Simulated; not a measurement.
# YZn5, a composed functional: a self-consistent calculation at fixed positions

Program: an electronic-structure code (development build), plane waves with its own PAW datasets. The cell is a crystal's, with a point defect. It was generated, and needn't be a real material.

## Input

Lengths are in Å, energies in eV and positions fractional. Keys for the starting density, mixing and convergence are left out.

```yaml
crystal:
  lattice:
    - [2.613302, 4.503322, -0.00046]
    - [-2.566287, 4.476178, -0.001959]
    - [0.001266, -0.001181, 4.304087]
  atoms:
    - { symbol: "Y", position: [0.515237, 0.503129, 0.500384] }
    - { symbol: Zn, position: [0.53563, 0.019831, 0.467629] }
    - { symbol: Zn, position: [0.031968, 0.489591, 0.503441] }
    - { symbol: Zn, position: [0.356576, 0.336108, 0.967226] }
    - { symbol: Zn, position: [0.673106, 0.662219, 0.996513] }
    - { symbol: Zn, position: [0.991894, 0.953754, 0.01053] }
kpoints:
  mp_grid: { grid: [4, 4, 4], shift: [0.5, 0.5, 0.5] }
magnetization:
  spin_polarized: false
scf:
  occupations: { method: methfessel_paxton, width: 0.1518 }
  lower_state_search: "off"
hamiltonian:
  pseudopotentials: { kind: paw }
  xc: { exchange: r2scan, correlation: pbe }
basis:
  ecutwfc: 500
```

## Result

- Free energy: -20481.5725 eV per cell, -3413.5954 eV per atom (its zero depends on the PAW datasets)
- Energy extrapolated to zero smearing: -20481.5703 eV per cell
- Valence electrons: 71
- k-points at the start of the run: 32
- Spin: not polarised

Electrons near each atom are the smooth valence density's integral over a sphere (radii in Å: Y 1.40, Zn 1.40). The spheres may overlap, only waves up to 11 Å⁻¹ are summed, and the values aren't ionic charges.

| Atom | Electrons |
|---|---|
| Y 1 | 9.41 |
| Zn 2 | 11.63 |
| Zn 3 | 11.59 |
| Zn 4 | 11.56 |
| Zn 5 | 11.50 |
| Zn 6 | 11.03 |

Long-wave Fourier components of the smooth valence density, as its integral over the cell times exp(-iG·r), in electrons:

| h k l | d, Å | Re | Im |
|---|---|---|---|
| 1 0 0 | 4.507 | -8.48 | 2.50 |
| 1 1 0 | 4.490 | -11.0 | 8.04 |
| 0 1 0 | 4.466 | -8.52 | 1.04 |
| 0 0 1 | 4.304 | 2.46 | -0.18 |
| 1 0 1 | 3.113 | 6.26 | 0.89 |
| 1 0 -1 | 3.112 | 2.90 | 0.65 |
| 1 1 -1 | 3.108 | 12.6 | -0.30 |
| 1 1 1 | 3.106 | 11.1 | 0.11 |
| 0 1 -1 | 3.100 | 3.73 | 7.58 |
| 0 1 1 | 3.098 | 6.36 | 0.60 |
| 2 1 0 | 2.603 | 17.3 | -0.57 |
| 1 -1 0 | 2.590 | 12.3 | -0.91 |
| 1 2 0 | 2.580 | 18.2 | 6.83 |
| 2 0 0 | 2.253 | 17.7 | -4.69 |

This state isn't known to be the ground state.
